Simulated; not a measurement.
# N8Si6, a composed functional: a self-consistent calculation at fixed positions

Program: an electronic-structure code (development build), plane waves with its own PAW datasets. The cell is a slab in vacuum. It was generated, and needn't be a real material.

## Input

Lengths are in Å, energies in eV and positions fractional. Keys for the starting density, mixing and convergence are left out.

```yaml
crystal:
  lattice:
    - [2.837925, 0.0, 0.0]
    - [-0.080524, -7.412758, 0.0]
    - [0.0, 0.0, 23.00243543]
  atoms:
    - { symbol: "N", position: [0.32859, 0.979973, 0.52537776] }
    - { symbol: "N", position: [0.759495, 0.307898, 0.51539173] }
    - { symbol: "N", position: [0.283132, 0.463781, 0.42450886] }
    - { symbol: "N", position: [0.809822, 0.770278, 0.61519163] }
    - { symbol: "N", position: [0.299143, 0.42349, 0.63047391] }
    - { symbol: "N", position: [0.78398, 0.82495, 0.43967188] }
    - { symbol: "N", position: [0.337636, 0.632622, 0.52532758] }
    - { symbol: "N", position: [0.781448, 0.113548, 0.61739216] }
    - { symbol: Si, position: [0.298314, 0.788284, 0.47889387] }
    - { symbol: Si, position: [0.790953, 0.114092, 0.54870733] }
    - { symbol: Si, position: [0.29479, 0.437852, 0.49699845] }
    - { symbol: Si, position: [0.742459, 0.437864, 0.38338668] }
    - { symbol: Si, position: [0.271123, 0.636941, 0.59651692] }
    - { symbol: Si, position: [0.719057, 0.858881, 0.36952609] }
kpoints:
  mp_grid: { grid: [6, 3, 1], shift: [0.5, 0.0, 0.0] }
magnetization:
  spin_polarized: false
scf:
  occupations: { method: methfessel_paxton, width: 0.0342 }
  lower_state_search: "off"
hamiltonian:
  pseudopotentials: { kind: paw }
  xc: { exchange: r2scan, correlation: pbesol }
efield:
  axis: 3
  dipole_correction: true
basis:
  ecutwfc: 500
```

## Result

- Free energy: -6930.8761 eV per cell, -495.0626 eV per atom (its zero depends on the PAW datasets)
- Energy extrapolated to zero smearing: -6930.8763 eV per cell
- Valence electrons: 64
- k-points at the start of the run: 9
- Spin: not polarised

Electrons near each atom are the smooth valence density's integral over a sphere (radii in Å: N 1.02, Si 1.40). The spheres may overlap, only waves up to 11 Å⁻¹ are summed, and the values aren't ionic charges.

| Atom | Electrons |
|---|---|
| N 1 | 5.24 |
| N 2 | 5.44 |
| N 3 | 5.47 |
| N 4 | 4.85 |
| N 5 | 4.45 |
| N 6 | 5.49 |
| N 7 | 5.74 |
| N 8 | 4.58 |
| Si 9 | 6.30 |
| Si 10 | 6.14 |
| Si 11 | 6.30 |
| Si 12 | 4.35 |
| Si 13 | 5.69 |
| Si 14 | 3.78 |

Long-wave Fourier components of the smooth valence density, as its integral over the cell times exp(-iG·r), in electrons:

| h k l | d, Å | Re | Im |
|---|---|---|---|
| 0 0 1 | 23.002 | -54.7 | 5.64 |
| 0 0 2 | 11.501 | 32.4 | -8.44 |
| 0 0 3 | 7.668 | -9.28 | 6.97 |
| 0 1 0 | 7.413 | -5.29 | 5.61 |
| 0 1 1 | 7.055 | 6.32 | -3.65 |
| 0 1 -1 | 7.055 | 2.23 | -6.09 |
| 0 1 2 | 6.231 | -4.84 | 0.29 |
| 0 1 -2 | 6.231 | 1.16 | 5.63 |
| 0 0 4 | 5.751 | -4.20 | -2.21 |
| 0 1 3 | 5.329 | 2.17 | 3.37 |
| 0 1 -3 | 5.329 | -3.35 | -4.67 |
| 0 0 5 | 4.601 | 5.30 | -2.61 |
| 0 1 4 | 4.544 | -0.33 | -5.82 |
| 0 1 -4 | 4.544 | 3.96 | 3.10 |

This state isn't known to be the ground state.
